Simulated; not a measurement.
# Pd4Sb4AuTe3, PBEsol: a self-consistent calculation at fixed positions

Program: an electronic-structure code (development build), plane waves with its own PAW datasets. The cell is a crystal's, with a point defect. It was generated, and needn't be a real material.

## Input

Lengths are in Å, energies in eV and positions fractional. Keys for the starting density, mixing and convergence are left out.

```yaml
crystal:
  lattice:
    - [6.550257, 0.092527, 0.252235]
    - [0.092527, 6.559508, 0.060442]
    - [0.252235, 0.060442, 6.450551]
  atoms:
    - { symbol: Pd, position: [0.999363, 0.985376, 0.013902] }
    - { symbol: Pd, position: [0.509682, 0.998914, 0.502849] }
    - { symbol: Pd, position: [0.485533, 0.511174, 0.0047] }
    - { symbol: Pd, position: [0.004706, 0.485891, 0.506174] }
    - { symbol: Sb, position: [0.639783, 0.616755, 0.61625] }
    - { symbol: Sb, position: [0.876133, 0.380139, 0.142557] }
    - { symbol: Sb, position: [0.118161, 0.866383, 0.373562] }
    - { symbol: Sb, position: [0.353288, 0.145126, 0.864901] }
    - { symbol: Au, position: [0.366878, 0.357558, 0.413817] }
    - { symbol: Te, position: [0.125205, 0.63627, 0.873251] }
    - { symbol: Te, position: [0.87692, 0.114408, 0.606604] }
    - { symbol: Te, position: [0.606797, 0.889672, 0.129773] }
kpoints:
  mp_grid: { grid: [3, 3, 3], shift: [0.0, 0.5, 0.5] }
magnetization:
  spin_polarized: false
scf:
  occupations: { method: fermi_dirac, width: 0.0998 }
  lower_state_search: "off"
hamiltonian:
  pseudopotentials: { kind: paw }
  xc: pbesol
basis:
  ecutwfc: 420
```

## Result

- Free energy: -86973.1469 eV per cell, -7247.7622 eV per atom (its zero depends on the PAW datasets)
- Energy extrapolated to zero smearing: -86973.0621 eV per cell
- Valence electrons: 199
- k-points at the start of the run: 14
- Spin: not polarised

Electrons near each atom are the smooth valence density's integral over a sphere (radii in Å: Pd 1.40, Sb 1.40, Au 1.40, Te 1.40). The spheres may overlap, only waves up to 11 Å⁻¹ are summed, and the values aren't ionic charges.

| Atom | Electrons |
|---|---|
| Pd 1 | 17.46 |
| Pd 2 | 17.48 |
| Pd 3 | 17.29 |
| Pd 4 | 17.54 |
| Sb 5 | 13.05 |
| Sb 6 | 13.02 |
| Sb 7 | 13.13 |
| Sb 8 | 13.06 |
| Au 9 | 17.86 |
| Te 10 | 14.15 |
| Te 11 | 14.18 |
| Te 12 | 14.13 |

Long-wave Fourier components of the smooth valence density, as its integral over the cell times exp(-iG·r), in electrons:

| h k l | d, Å | Re | Im |
|---|---|---|---|
| 0 1 0 | 6.557 | -1.03 | -2.49 |
| 1 0 0 | 6.534 | 0.25 | -5.01 |
| 0 0 1 | 6.435 | -8.29 | -2.27 |
| 1 0 1 | 4.772 | 3.76 | -1.03 |
| 1 1 0 | 4.692 | -2.59 | 7.40 |
| 0 1 1 | 4.632 | 1.86 | 6.84 |
| 1 -1 0 | 4.566 | 4.03 | 1.76 |
| 0 1 -1 | 4.554 | 2.18 | 11.8 |
| 1 0 -1 | 4.418 | -0.89 | -2.51 |
| 1 1 1 | 3.920 | 24.7 | -3.39 |
| 1 -1 1 | 3.800 | 21.6 | 0.92 |
| 1 1 -1 | 3.675 | 27.3 | -1.67 |
| 1 -1 -1 | 3.652 | 17.4 | -2.85 |
| 0 2 0 | 3.278 | 46.4 | 5.42 |

This state isn't known to be the ground state.
